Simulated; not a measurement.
# Ni2P2Nd, a composed functional: a self-consistent calculation at fixed positions

Program: an electronic-structure code (development build), plane waves with its own PAW datasets. The cell is a known structure type with other elements put in, then strained and with its atoms displaced. It was generated, and needn't be a real material.

## Input

Lengths are in Å, energies in eV and positions fractional. Keys for the starting density, mixing and convergence are left out.

```yaml
crystal:
  lattice:
    - [0.079361, 4.008997, -0.0178]
    - [3.979089, 0.079361, 0.064288]
    - [1.952012, 2.065557, -4.837015]
  atoms:
    - { symbol: Ni, position: [0.75791, 0.296988, 0.496318] }
    - { symbol: Ni, position: [0.228255, 0.774991, 0.489722] }
    - { symbol: P, position: [0.455923, 0.369114, 0.264436] }
    - { symbol: P, position: [0.642484, 0.665393, 0.702166] }
    - { symbol: Nd, position: [0.947301, 0.955417, 0.98082] }
kpoints:
  mp_grid: { grid: [5, 5, 4], shift: [0.0, 0.0, 0.5] }
magnetization:
  spin_polarized: false
scf:
  occupations: { method: fermi_dirac }
  lower_state_search: "off"
hamiltonian:
  pseudopotentials: { kind: paw }
  xc:
    exchange: { pbe: { weight: 1.0, kappa: 1.046, mu: 0.1888 } }
    correlation: { pbe: { weight: 1.0, beta: 0.0829 } }
basis:
  ecutwfc: 420
```

## Result

- Free energy: -20448.4475 eV per cell, -4089.6895 eV per atom (its zero depends on the PAW datasets)
- Energy extrapolated to zero smearing: -20448.1645 eV per cell
- Valence electrons: 60
- k-points at the start of the run: 50
- Spin: not polarised

Electrons near each atom are the smooth valence density's integral over a sphere (radii in Å: Ni 1.38, P 1.39, Nd 1.40). The spheres may overlap, only waves up to 11 Å⁻¹ are summed, and the values aren't ionic charges.

| Atom | Electrons |
|---|---|
| Ni 1 | 18.28 |
| Ni 2 | 18.08 |
| P 3 | 5.04 |
| P 4 | 5.04 |
| Nd 5 | 11.62 |

Long-wave Fourier components of the smooth valence density, as its integral over the cell times exp(-iG·r), in electrons:

| h k l | d, Å | Re | Im |
|---|---|---|---|
| 0 0 1 | 4.858 | -23.3 | -0.33 |
| 0 1 0 | 3.722 | 2.88 | 3.13 |
| 1 0 1 | 3.717 | 2.16 | 3.77 |
| 1 0 0 | 3.691 | 6.46 | 4.16 |
| 0 1 1 | 3.638 | 6.71 | 2.73 |
| 1 1 1 | 2.880 | -18.5 | 6.79 |
| 1 -1 0 | 2.767 | -16.7 | -7.30 |
| 0 1 -1 | 2.552 | 8.27 | 0.07 |
| 1 0 2 | 2.531 | 9.72 | 2.98 |
| 1 0 -1 | 2.507 | 4.41 | 0.44 |
| 1 1 0 | 2.495 | 28.0 | -1.63 |
| 0 1 2 | 2.472 | 3.24 | 2.97 |
| 1 1 2 | 2.460 | 26.1 | 1.55 |
| 1 -1 1 | 2.435 | 26.7 | 8.44 |

This state isn't known to be the ground state.
